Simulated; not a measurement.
# TlPr, r2SCAN: a self-consistent calculation at fixed positions

Program: an electronic-structure code (development build), plane waves with its own PAW datasets. The cell is a known structure type with other elements put in, at an estimated volume. It was generated, and needn't be a real material.

## Input

Lengths are in Å, energies in eV and positions fractional. Keys for the starting density, mixing and convergence are left out.

```yaml
crystal:
  lattice:
    - [3.833026, 0.0, 0.0]
    - [0.0, 3.833026, 0.0]
    - [0.0, 0.0, 3.833026]
  atoms:
    - { symbol: Tl, position: [0.0, 0.0, 0.0] }
    - { symbol: Pr, position: [0.5, 0.5, 0.5] }
kpoints:
  mp_grid: { grid: [5, 5, 5], shift: [0.0, 0.0, 0.0] }
magnetization:
  spin_polarized: false
scf:
  occupations: { method: fermi_dirac }
  lower_state_search: standard
hamiltonian:
  pseudopotentials: { kind: paw }
  xc: r2scan
basis:
  ecutwfc: 500
```

## Result

- Free energy: -18406.7604 eV per cell, -9203.3802 eV per atom (its zero depends on the PAW datasets)
- Energy extrapolated to zero smearing: -18406.5681 eV per cell
- Valence electrons: 26
- k-points at the start of the run: 63 (the crystal's symmetry wasn't imposed)
- Spin: not polarised

Electrons near each atom are the smooth valence density's integral over a sphere (radii in Å: Tl 1.40, Pr 1.40). The spheres may overlap, only waves up to 11 Å⁻¹ are summed, and the values aren't ionic charges.

| Atom | Electrons |
|---|---|
| Tl 1 | 11.46 |
| Pr 2 | 10.40 |

Long-wave Fourier components of the smooth valence density, as its integral over the cell times exp(-iG·r), in electrons:

| h k l | d, Å | Re | Im |
|---|---|---|---|
| 0 0 1 | 3.833 | 1.28 | 0.00 |
| 0 1 0 | 3.833 | 1.28 | 0.00 |
| 1 0 0 | 3.833 | 1.28 | 0.00 |
| 0 1 1 | 2.710 | 10.9 | 0.00 |
| 0 1 -1 | 2.710 | 10.9 | 0.00 |
| 1 0 1 | 2.710 | 10.9 | 0.00 |
| 1 0 -1 | 2.710 | 10.9 | 0.00 |
| 1 1 0 | 2.710 | 10.9 | 0.00 |
| 1 -1 0 | 2.710 | 10.9 | 0.00 |
| 1 1 1 | 2.213 | 1.17 | 0.00 |
| 1 1 -1 | 2.213 | 1.19 | 0.00 |
| 1 -1 1 | 2.213 | 1.19 | 0.00 |
| 1 -1 -1 | 2.213 | 1.19 | 0.00 |
| 0 0 2 | 1.917 | 5.59 | 0.00 |

This state isn't known to be the ground state.
